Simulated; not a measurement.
# I6Cs2Sn, B3LYP: a self-consistent calculation at fixed positions

Program: an electronic-structure code (development build), plane waves with its own PAW datasets. The cell is strained, with displaced atoms. It was generated, and needn't be a real material.

## Input

Lengths are in Å, energies in eV and positions fractional. Keys for the starting density, mixing and convergence are left out.

```yaml
crystal:
  lattice:
    - [-0.006523, 5.790234, 5.771425]
    - [5.75564, -0.00508, 5.769982]
    - [5.755606, 5.788756, -0.005046]
  atoms:
    - { symbol: I, position: [0.73286, 0.268458, 0.225116] }
    - { symbol: I, position: [0.252078, 0.738649, 0.232295] }
    - { symbol: I, position: [0.248847, 0.749858, 0.746892] }
    - { symbol: I, position: [0.740117, 0.225398, 0.747458] }
    - { symbol: I, position: [0.214188, 0.255436, 0.754191] }
    - { symbol: I, position: [0.74924, 0.780496, 0.236425] }
    - { symbol: Cs, position: [0.265589, 0.226905, 0.239899] }
    - { symbol: Cs, position: [0.777052, 0.767612, 0.70013] }
    - { symbol: Sn, position: [0.992371, 0.010005, 0.013749] }
kpoints:
  mp_grid: { grid: [2, 2, 2], shift: [0, 0, 0] }
magnetization:
  spin_polarized: false
scf:
  occupations: { method: methfessel_paxton, width: 0.0182 }
hamiltonian:
  pseudopotentials: { kind: paw }
  xc: b3lyp
basis:
  ecutwfc: 420
```

## Result

The hybrid ran on the mesh above. Its free energy and density were then corrected to a 3×3×3 mesh, by adding the change that a BLYP run showed between the two meshes.

- Free energy: -62590.6444 eV per cell, -6954.5160 eV per atom (its zero depends on the PAW datasets)
- Valence electrons: 134
- k-points at the start of the run: 8
- Spin: not polarised

Electrons near each atom are the smooth valence density's integral over a sphere (radii in Å: I 1.40, Cs 1.40, Sn 1.40). The spheres may overlap, only waves up to 11 Å⁻¹ are summed, and the values aren't ionic charges.

| Atom | Electrons |
|---|---|
| I 1 | 15.16 |
| I 2 | 15.14 |
| I 3 | 15.13 |
| I 4 | 15.14 |
| I 5 | 15.15 |
| I 6 | 15.16 |
| Cs 7 | 6.68 |
| Cs 8 | 6.68 |
| Sn 9 | 12.17 |

Long-wave Fourier components of the smooth valence density, as its integral over the cell times exp(-iG·r), in electrons:

| h k l | d, Å | Re | Im |
|---|---|---|---|
| 1 0 0 | 6.672 | 13.2 | 0.81 |
| 0 1 0 | 6.669 | 15.7 | -0.72 |
| 0 0 1 | 6.669 | 15.6 | -0.87 |
| 1 1 1 | 6.662 | 16.4 | -0.95 |
| 1 0 1 | 5.792 | 27.1 | 4.62 |
| 1 1 0 | 5.773 | 28.4 | 5.22 |
| 0 1 1 | 5.759 | 27.4 | -2.54 |
| 0 1 -1 | 4.090 | -6.14 | -2.65 |
| 2 1 1 | 4.088 | -4.62 | -6.74 |
| 1 -1 0 | 4.086 | -6.45 | 4.67 |
| 1 1 2 | 4.082 | -5.09 | -8.91 |
| 1 0 -1 | 4.080 | -6.20 | -3.97 |
| 1 2 1 | 4.075 | -6.77 | 8.16 |
| 1 -1 1 | 3.491 | 2.83 | -0.41 |

This state isn't known to be the ground state.
